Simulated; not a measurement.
# I4Y4O16Bi8, a composed functional: a self-consistent calculation at fixed positions

Program: an electronic-structure code (development build), plane waves with its own PAW datasets. The cell is a slab in vacuum. It was generated, and needn't be a real material.

## Input

Lengths are in Å, energies in eV and positions fractional. Keys for the starting density, mixing and convergence are left out.

```yaml
crystal:
  lattice:
    - [4.1608, 0.0, 0.0]
    - [-0.205919, 12.166912, 0.0]
    - [0.0, 0.0, 27.75303964]
  atoms:
    - { symbol: I, position: [0.014088, 0.591283, 0.33483897] }
    - { symbol: I, position: [0.998034, 0.786793, 0.4460297] }
    - { symbol: I, position: [0.983663, 0.992193, 0.54776565] }
    - { symbol: I, position: [0.981425, 0.170298, 0.66329369] }
    - { symbol: "Y", position: [0.99639, 0.095616, 0.33988711] }
    - { symbol: "Y", position: [0.986879, 0.294567, 0.44546897] }
    - { symbol: "Y", position: [0.988065, 0.490934, 0.5504459] }
    - { symbol: "Y", position: [0.032405, 0.685127, 0.65782882] }
    - { symbol: O, position: [0.457504, 0.183351, 0.30627276] }
    - { symbol: O, position: [0.487436, 0.386645, 0.41565024] }
    - { symbol: O, position: [0.517642, 0.558619, 0.52477707] }
    - { symbol: O, position: [0.543022, 0.757896, 0.63099813] }
    - { symbol: O, position: [0.013983, 0.292957, 0.36603211] }
    - { symbol: O, position: [0.999748, 0.4701, 0.46814061] }
    - { symbol: O, position: [0.9987, 0.675451, 0.57883536] }
    - { symbol: O, position: [0.996128, 0.859869, 0.68546555] }
    - { symbol: O, position: [0.505112, 0.005525, 0.3608697] }
    - { symbol: O, position: [0.501046, 0.205508, 0.47922959] }
    - { symbol: O, position: [0.455406, 0.395371, 0.58171599] }
    - { symbol: O, position: [0.502049, 0.595699, 0.69372724] }
    - { symbol: O, position: [0.027778, 0.907944, 0.31083558] }
    - { symbol: O, position: [0.980327, 0.10828, 0.42034411] }
    - { symbol: O, position: [0.994314, 0.30535, 0.52691487] }
    - { symbol: O, position: [0.015014, 0.50237, 0.63653539] }
    - { symbol: Bi, position: [0.534684, 0.342235, 0.33732266] }
    - { symbol: Bi, position: [0.505395, 0.537774, 0.44286643] }
    - { symbol: Bi, position: [0.481971, 0.755622, 0.55434057] }
    - { symbol: Bi, position: [0.496266, 0.934465, 0.65921084] }
    - { symbol: Bi, position: [0.498209, 0.834118, 0.34605823] }
    - { symbol: Bi, position: [0.470256, 0.04031, 0.44658434] }
    - { symbol: Bi, position: [0.484529, 0.219401, 0.55421029] }
    - { symbol: Bi, position: [0.481419, 0.431139, 0.66182405] }
kpoints:
  mp_grid: { grid: [4, 2, 1], shift: [0.0, 0.0, 0.0] }
magnetization:
  spin_polarized: false
scf:
  occupations: { method: cold, width: 0.0264 }
  lower_state_search: "off"
hamiltonian:
  pseudopotentials: { kind: paw }
  xc: { exchange: { rpw86: 0.11, pbe: 0.89 }, correlation: pbesol }
efield:
  axis: 3
  dipole_correction: true
basis:
  ecutwfc: 420
```

## Result

- Free energy: -154062.0960 eV per cell, -4814.4405 eV per atom (its zero depends on the PAW datasets)
- Energy extrapolated to zero smearing: -154062.0960 eV per cell
- Valence electrons: 328
- k-points at the start of the run: 6
- Spin: not polarised

Electrons near each atom are the smooth valence density's integral over a sphere (radii in Å: I 1.40, Y 1.40, O 0.95, Bi 1.40). The spheres may overlap, only waves up to 11 Å⁻¹ are summed, and the values aren't ionic charges.

| Atom | Electrons |
|---|---|
| I 1 | 15.10 |
| I 2 | 15.11 |
| I 3 | 15.12 |
| I 4 | 15.09 |
| Y 5 | 8.80 |
| Y 6 | 8.98 |
| Y 7 | 8.90 |
| Y 8 | 8.93 |
| O 9 | 5.59 |
| O 10 | 5.77 |
| O 11 | 5.63 |
| O 12 | 5.68 |
| O 13 | 5.69 |
| O 14 | 5.70 |
| O 15 | 5.66 |
| O 16 | 5.55 |
| O 17 | 5.66 |
| O 18 | 5.71 |
| O 19 | 5.62 |
| O 20 | 5.56 |
| O 21 | 5.49 |
| O 22 | 5.67 |
| O 23 | 5.64 |
| O 24 | 5.66 |
| Bi 25 | 12.74 |
| Bi 26 | 12.84 |
| Bi 27 | 12.64 |
| Bi 28 | 12.52 |
| Bi 29 | 12.59 |
| Bi 30 | 12.63 |
| Bi 31 | 12.70 |
| Bi 32 | 12.68 |

Long-wave Fourier components of the smooth valence density, as the integral over the cell of the density times exp(-iG·r), in electrons:

| h k l | d, Å | Re | Im |
|---|---|---|---|
| 0 0 1 | 27.753 | -239 | -1.37 |
| 0 0 2 | 13.877 | 53.5 | 1.65 |
| 0 1 0 | 12.167 | -6.11 | -5.81 |
| 0 1 1 | 11.143 | -6.80 | -0.96 |
| 0 1 -1 | 11.143 | 20.8 | 15.1 |
| 0 0 3 | 9.251 | 67.3 | -1.01 |
| 0 1 2 | 9.148 | 7.94 | -0.39 |
| 0 1 -2 | 9.148 | -23.5 | -17.8 |
| 0 1 3 | 7.364 | -1.87 | 5.39 |
| 0 1 -3 | 7.364 | 12.5 | 11.8 |
| 0 0 4 | 6.938 | -51.5 | 0.27 |
| 0 2 0 | 6.083 | 2.14 | 2.15 |
| 0 1 4 | 6.027 | -1.08 | -7.16 |
| 0 1 -4 | 6.027 | 0.76 | -3.60 |

This state isn't known to be the ground state.
